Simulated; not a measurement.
# Au3Cd, r2SCAN: a self-consistent calculation at fixed positions

Program: an electronic-structure code (development build), plane waves with its own PAW datasets. The cell matches entry 1510485 of the Crystallography Open Database, at 1.050 times its volume per atom.

## Input

Lengths are in Å, energies in eV and positions fractional. Keys for the starting density, mixing and convergence are left out.

```yaml
crystal:
  lattice:
    - [4.17786859, 0.0, 0.0]
    - [0.0, 4.17786859, 0.0]
    - [0.0, 0.0, 4.20022643]
  atoms:
    - { symbol: Au, position: [0.0, 0.5, 0.5] }
    - { symbol: Au, position: [0.5, 0.0, 0.5] }
    - { symbol: Cd, position: [0.0, 0.0, 0.0] }
    - { symbol: Au, position: [0.5, 0.5, 0.0] }
kpoints:
  mp_grid: { grid: [4, 4, 4], shift: [0.5, 0.5, 0.0] }
magnetization:
  spin_polarized: false
scf:
  occupations: { method: fermi_dirac }
  lower_state_search: "off"
hamiltonian:
  pseudopotentials: { kind: paw }
  xc: r2scan
basis:
  ecutwfc: 500
```

## Result

- Free energy: -47759.2731 eV per cell, -11939.8183 eV per atom (its zero depends on the PAW datasets)
- Energy extrapolated to zero smearing: -47759.2458 eV per cell
- Valence electrons: 77
- k-points at the start of the run: 9
- Spin: not polarised

Electrons near each atom are the smooth valence density's integral over a sphere (radii in Å: Au 1.40, Cd 1.40). The spheres may overlap, only waves up to 11 Å⁻¹ are summed, and the values aren't ionic charges.

| Atom | Electrons |
|---|---|
| Au 1 | 17.83 |
| Au 2 | 17.83 |
| Cd 3 | 18.74 |
| Au 4 | 17.83 |

Long-wave Fourier components of the smooth valence density, as the integral over the cell of the density times exp(-iG·r), in electrons:

| h k l | d, Å | Re | Im |
|---|---|---|---|
| 0 0 1 | 4.200 | 1.31 | 0.00 |
| 0 1 0 | 4.178 | 1.33 | 0.00 |
| 1 0 0 | 4.178 | 1.33 | 0.00 |
| 0 1 1 | 2.962 | 1.72 | 0.00 |
| 0 1 -1 | 2.962 | 1.72 | 0.00 |
| 1 0 1 | 2.962 | 1.72 | 0.00 |
| 1 0 -1 | 2.962 | 1.72 | 0.00 |
| 1 1 0 | 2.954 | 1.73 | 0.00 |
| 1 -1 0 | 2.954 | 1.73 | 0.00 |
| 1 1 1 | 2.416 | 39.3 | 0.00 |
| 1 1 -1 | 2.416 | 39.3 | 0.00 |
| 1 -1 1 | 2.416 | 39.3 | 0.00 |
| 1 -1 -1 | 2.416 | 39.3 | 0.00 |
| 0 0 2 | 2.100 | 32.8 | 0.00 |

This state isn't known to be the ground state.
